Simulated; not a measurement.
# CaIn2, r2SCAN with spin-orbit coupling: a self-consistent calculation at fixed positions

Program: an electronic-structure code (development build), plane waves with its own PAW datasets. The cell is a known structure type with other elements put in, at an estimated volume. It was generated, and needn't be a real material.

## Input

Lengths are in Å, energies in eV and positions fractional. Keys for the starting density, mixing and convergence are left out.

```yaml
crystal:
  lattice:
    - [0.0, 3.833041, 0.0]
    - [3.833041, 0.0, 0.0]
    - [1.91652, 1.91652, -5.149205]
  atoms:
    - { symbol: Ca, position: [0.0, 0.0, 0.0] }
    - { symbol: In, position: [0.333, 0.333, 0.334] }
    - { symbol: In, position: [0.667, 0.667, 0.666] }
kpoints:
  mp_grid: { grid: [5, 5, 4], shift: [0.5, 0.5, 0.5] }
magnetization:
  noncollinear: true
  spin_orbit: true
scf:
  occupations: { method: fermi_dirac, width: 0.1443 }
hamiltonian:
  pseudopotentials: { kind: paw_fr }
  xc: r2scan
basis:
  ecutwfc: 500
```

## Result

- Free energy: -13026.3300 eV per cell, -4342.1100 eV per atom (its zero depends on the PAW datasets)
- Energy extrapolated to zero smearing: -13026.2671 eV per cell
- Valence electrons: 36
- k-points at the start of the run: 30
- Spin: spinor wavefunctions, with every site's spin moment under 0.01 μB

Electrons near each atom are the smooth valence density's integral over a sphere (radii in Å: Ca 1.40, In 1.40). The spheres may overlap, only waves up to 11 Å⁻¹ are summed, and the values aren't ionic charges.

| Atom | Electrons |
|---|---|
| Ca 1 | 8.49 |
| In 2 | 11.49 |
| In 3 | 11.49 |

Long-wave Fourier components of the smooth valence density, as the integral over the cell of the density times exp(-iG·r), in electrons:

| h k l | d, Å | Re | Im |
|---|---|---|---|
| 0 0 1 | 5.149 | -2.83 | 0.00 |
| 0 1 0 | 3.592 | -2.32 | 0.00 |
| 0 1 1 | 3.592 | -2.32 | 0.00 |
| 1 0 0 | 3.592 | -2.32 | 0.00 |
| 1 0 1 | 3.592 | -2.32 | 0.00 |
| 1 1 1 | 2.710 | 18.8 | 0.00 |
| 1 -1 0 | 2.710 | 18.8 | 0.00 |
| 0 0 2 | 2.575 | -1.62 | 0.00 |
| 0 1 -1 | 2.557 | 17.7 | 0.00 |
| 1 0 -1 | 2.557 | 17.7 | 0.00 |
| 0 1 2 | 2.557 | 17.7 | 0.00 |
| 1 0 2 | 2.557 | 17.7 | 0.00 |
| 1 1 0 | 2.398 | -1.42 | 0.00 |
| 1 1 2 | 2.398 | -1.42 | 0.00 |

This state isn't known to be the ground state.
